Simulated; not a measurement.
# Cr4S8Li4, PBE: a self-consistent calculation at fixed positions

Program: an electronic-structure code (development build), plane waves with its own PAW datasets. The cell is strained, with displaced atoms. It was generated, and needn't be a real material.

## Input

Lengths are in Å, energies in eV and positions fractional. Keys for the starting density, mixing and convergence are left out.

```yaml
crystal:
  lattice:
    - [5.312587, 3.150108, 0.033805]
    - [-3.439818, 6.123707, -0.004006]
    - [1.827526, 3.119958, 5.830387]
  atoms:
    - { symbol: Cr, position: [0.002041, 0.012108, 0.017721] }
    - { symbol: Cr, position: [0.992792, 0.509492, 0.028311] }
    - { symbol: Cr, position: [0.477174, 0.735739, 0.013998] }
    - { symbol: Cr, position: [0.494659, 0.234097, 0.010486] }
    - { symbol: S, position: [0.060555, 0.18105, 0.248593] }
    - { symbol: S, position: [0.054499, 0.663774, 0.220491] }
    - { symbol: S, position: [0.546378, 0.937592, 0.204905] }
    - { symbol: S, position: [0.535974, 0.46463, 0.223134] }
    - { symbol: S, position: [0.421661, 0.559279, 0.802618] }
    - { symbol: S, position: [0.420413, 0.059768, 0.794427] }
    - { symbol: S, position: [0.916311, 0.292666, 0.777202] }
    - { symbol: S, position: [0.954677, 0.823358, 0.762104] }
    - { symbol: Li, position: [0.23399, 0.623326, 0.510248] }
    - { symbol: Li, position: [0.288772, 0.109738, 0.492835] }
    - { symbol: Li, position: [0.738779, 0.871367, 0.50086] }
    - { symbol: Li, position: [0.771696, 0.352123, 0.510361] }
kpoints:
  mp_grid: { grid: [4, 3, 3], shift: [0.0, 0.5, 0.0] }
magnetization:
  spin_polarized: false
scf:
  occupations: { method: fermi_dirac }
  lower_state_search: "off"
hamiltonian:
  pseudopotentials: { kind: paw }
  xc: pbe
basis:
  ecutwfc: 420
```

## Result

- Free energy: -21556.7327 eV per cell, -1347.2958 eV per atom (its zero depends on the PAW datasets)
- Energy extrapolated to zero smearing: -21556.3783 eV per cell
- Valence electrons: 116
- k-points at the start of the run: 19
- Spin: not polarised

Electrons near each atom are the smooth valence density's integral over a sphere (radii in Å: Cr 1.40, S 1.32, Li 1.40). The spheres may overlap, only waves up to 11 Å⁻¹ are summed, and the values aren't ionic charges.

| Atom | Electrons |
|---|---|
| Cr 1 | 13.40 |
| Cr 2 | 13.58 |
| Cr 3 | 13.75 |
| Cr 4 | 13.62 |
| S 5 | 5.43 |
| S 6 | 5.60 |
| S 7 | 5.49 |
| S 8 | 5.46 |
| S 9 | 5.45 |
| S 10 | 5.47 |
| S 11 | 5.38 |
| S 12 | 5.30 |
| Li 13 | 2.77 |
| Li 14 | 2.83 |
| Li 15 | 2.68 |
| Li 16 | 2.90 |

Long-wave Fourier components of the smooth valence density, as the integral over the cell of the density times exp(-iG·r), in electrons:

| h k l | d, Å | Re | Im |
|---|---|---|---|
| 0 1 0 | 6.725 | 0.67 | -0.04 |
| 0 0 1 | 5.814 | 46.3 | -5.36 |
| 1 0 1 | 5.479 | -3.12 | -3.17 |
| 1 0 0 | 5.428 | -0.03 | -3.40 |
| 0 1 1 | 5.201 | 0.50 | 2.66 |
| 1 1 1 | 4.606 | 0.43 | 2.52 |
| 1 -1 0 | 4.489 | -2.32 | 0.40 |
| 1 1 0 | 4.000 | 1.67 | -0.81 |
| 1 -1 1 | 3.962 | 0.26 | -0.06 |
| 0 1 -1 | 3.880 | -1.08 | -1.42 |
| 0 2 0 | 3.362 | 1.49 | -8.38 |
| 0 2 1 | 3.360 | -0.61 | -10.0 |
| 1 1 2 | 3.316 | 0.81 | 2.18 |
| 1 0 2 | 3.300 | -0.55 | -3.64 |

This state isn't known to be the ground state. Spin polarisation was switched off, and a magnetic state may lie much lower.
